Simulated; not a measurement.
# CsHgCl3, RPBE: a self-consistent calculation at fixed positions

Program: an electronic-structure code (development build), plane waves with its own PAW datasets. The cell is strained, with displaced atoms. It was generated, and needn't be a real material.

## Input

Lengths are in Å, energies in eV and positions fractional. Keys for the starting density, mixing and convergence are left out.

```yaml
crystal:
  lattice:
    - [5.379932, 0.06781, 0.013058]
    - [0.06781, 5.420016, 0.00582]
    - [0.013058, 0.00582, 5.314606]
  atoms:
    - { symbol: Cs, position: [0.01554, 0.96656, 0.945271] }
    - { symbol: Hg, position: [0.508615, 0.518319, 0.521823] }
    - { symbol: Cl, position: [0.009624, 0.492238, 0.5051] }
    - { symbol: Cl, position: [0.508521, 0.983678, 0.476183] }
    - { symbol: Cl, position: [0.511873, 0.527832, 0.983931] }
kpoints:
  mp_grid: { grid: [4, 4, 4], shift: [0.0, 0.0, 0.0] }
magnetization:
  spin_polarized: false
scf:
  occupations: { method: tetrahedron }
  lower_state_search: "off"
hamiltonian:
  pseudopotentials: { kind: paw }
  xc: rpbe
basis:
  ecutwfc: 420
```

## Result

- Free energy: -22763.7813 eV per cell, -4552.7563 eV per atom (its zero depends on the PAW datasets)
- Valence electrons: 50
- k-points at the start of the run: 36
- Spin: not polarised

Electrons near each atom are the smooth valence density's integral over a sphere (radii in Å: Cs 1.40, Hg 1.40, Cl 1.28). The spheres may overlap, only waves up to 11 Å⁻¹ are summed, and the values aren't ionic charges.

| Atom | Electrons |
|---|---|
| Cs 1 | 6.70 |
| Hg 2 | 18.44 |
| Cl 3 | 6.21 |
| Cl 4 | 6.22 |
| Cl 5 | 6.24 |

Long-wave Fourier components of the smooth valence density, as its integral over the cell times exp(-iG·r), in electrons:

| h k l | d, Å | Re | Im |
|---|---|---|---|
| 0 1 0 | 5.419 | -16.5 | 4.54 |
| 1 0 0 | 5.379 | -16.5 | 0.70 |
| 0 0 1 | 5.315 | -16.6 | 4.26 |
| 1 1 0 | 3.866 | 14.1 | -3.31 |
| 0 1 1 | 3.798 | 13.4 | -2.09 |
| 0 1 -1 | 3.790 | 14.4 | 1.59 |
| 1 0 1 | 3.790 | 13.9 | -0.97 |
| 1 0 -1 | 3.771 | 13.8 | -0.63 |
| 1 -1 0 | 3.770 | 14.1 | 1.26 |
| 1 1 1 | 3.134 | 1.78 | 5.37 |
| 1 1 -1 | 3.119 | 1.24 | -1.91 |
| 1 -1 1 | 3.078 | 1.33 | 1.28 |
| 1 -1 -1 | 3.072 | 0.81 | -5.81 |
| 0 2 0 | 2.709 | 22.0 | -1.75 |

This state isn't known to be the ground state.
